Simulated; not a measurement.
# V4Co4B4, PBE: a self-consistent calculation at fixed positions

Program: an electronic-structure code (development build), plane waves with its own PAW datasets. The cell is a known structure type with other elements put in, at an estimated volume. It was generated, and needn't be a real material.

## Input

Lengths are in Å, energies in eV and positions fractional. Keys for the starting density, mixing and convergence are left out.

```yaml
crystal:
  lattice:
    - [5.423548, 0.0, 0.0]
    - [0.0, 3.27621, 0.0]
    - [0.0, 0.0, 6.245606]
  atoms:
    - { symbol: V, position: [0.025, 0.25, 0.82161] }
    - { symbol: V, position: [0.475, 0.75, 0.32161] }
    - { symbol: V, position: [0.525, 0.25, 0.67839] }
    - { symbol: V, position: [0.975, 0.75, 0.17839] }
    - { symbol: Co, position: [0.14461, 0.25, 0.4399] }
    - { symbol: Co, position: [0.35539, 0.75, 0.9399] }
    - { symbol: Co, position: [0.64461, 0.25, 0.0601] }
    - { symbol: Co, position: [0.85539, 0.75, 0.5601] }
    - { symbol: B, position: [0.2666, 0.25, 0.1243] }
    - { symbol: B, position: [0.2334, 0.75, 0.6243] }
    - { symbol: B, position: [0.7666, 0.25, 0.3757] }
    - { symbol: B, position: [0.7334, 0.75, 0.8757] }
kpoints:
  mp_grid: { grid: [4, 6, 3], shift: [0.5, 0.5, 0.0] }
magnetization:
  spin_polarized: false
scf:
  occupations: { method: cold, width: 0.1893 }
  lower_state_search: "off"
hamiltonian:
  pseudopotentials: { kind: paw }
  xc: pbe
basis:
  ecutwfc: 420
```

## Result

- Free energy: -32784.2971 eV per cell, -2732.0248 eV per atom (its zero depends on the PAW datasets)
- Energy extrapolated to zero smearing: -32784.2923 eV per cell
- Valence electrons: 132
- k-points at the start of the run: 12
- Spin: not polarised

Electrons near each atom are the smooth valence density's integral over a sphere (radii in Å: V 1.40, Co 1.39, B 1.15). The spheres may overlap, only waves up to 11 Å⁻¹ are summed, and the values aren't ionic charges.

| Atom | Electrons |
|---|---|
| V 1 | 12.75 |
| V 2 | 12.75 |
| V 3 | 12.75 |
| V 4 | 12.75 |
| Co 5 | 17.80 |
| Co 6 | 17.80 |
| Co 7 | 17.80 |
| Co 8 | 17.80 |
| B 9 | 3.20 |
| B 10 | 3.20 |
| B 11 | 3.20 |
| B 12 | 3.20 |

Long-wave Fourier components of the smooth valence density, as its integral over the cell times exp(-iG·r), in electrons:

| h k l | d, Å | Re | Im |
|---|---|---|---|
| 1 0 1 | 4.095 | -16.1 | 0.00 |
| 1 0 -1 | 4.095 | -16.1 | 0.00 |
| 0 0 2 | 3.123 | 16.2 | 0.00 |
| 0 1 1 | 2.901 | 7.24 | 0.00 |
| 0 1 -1 | 2.901 | -7.24 | 0.00 |
| 2 0 0 | 2.712 | 12.9 | 0.00 |
| 1 0 2 | 2.706 | 24.8 | 0.00 |
| 1 0 -2 | 2.706 | -24.8 | 0.00 |
| 1 1 1 | 2.558 | 28.8 | 0.00 |
| 1 1 -1 | 2.558 | 28.8 | 0.00 |
| 1 -1 1 | 2.558 | -28.8 | 0.00 |
| 1 -1 -1 | 2.558 | -28.8 | 0.00 |
| 2 0 1 | 2.487 | -7.64 | 0.00 |
| 2 0 -1 | 2.487 | 7.64 | 0.00 |

This state isn't known to be the ground state.
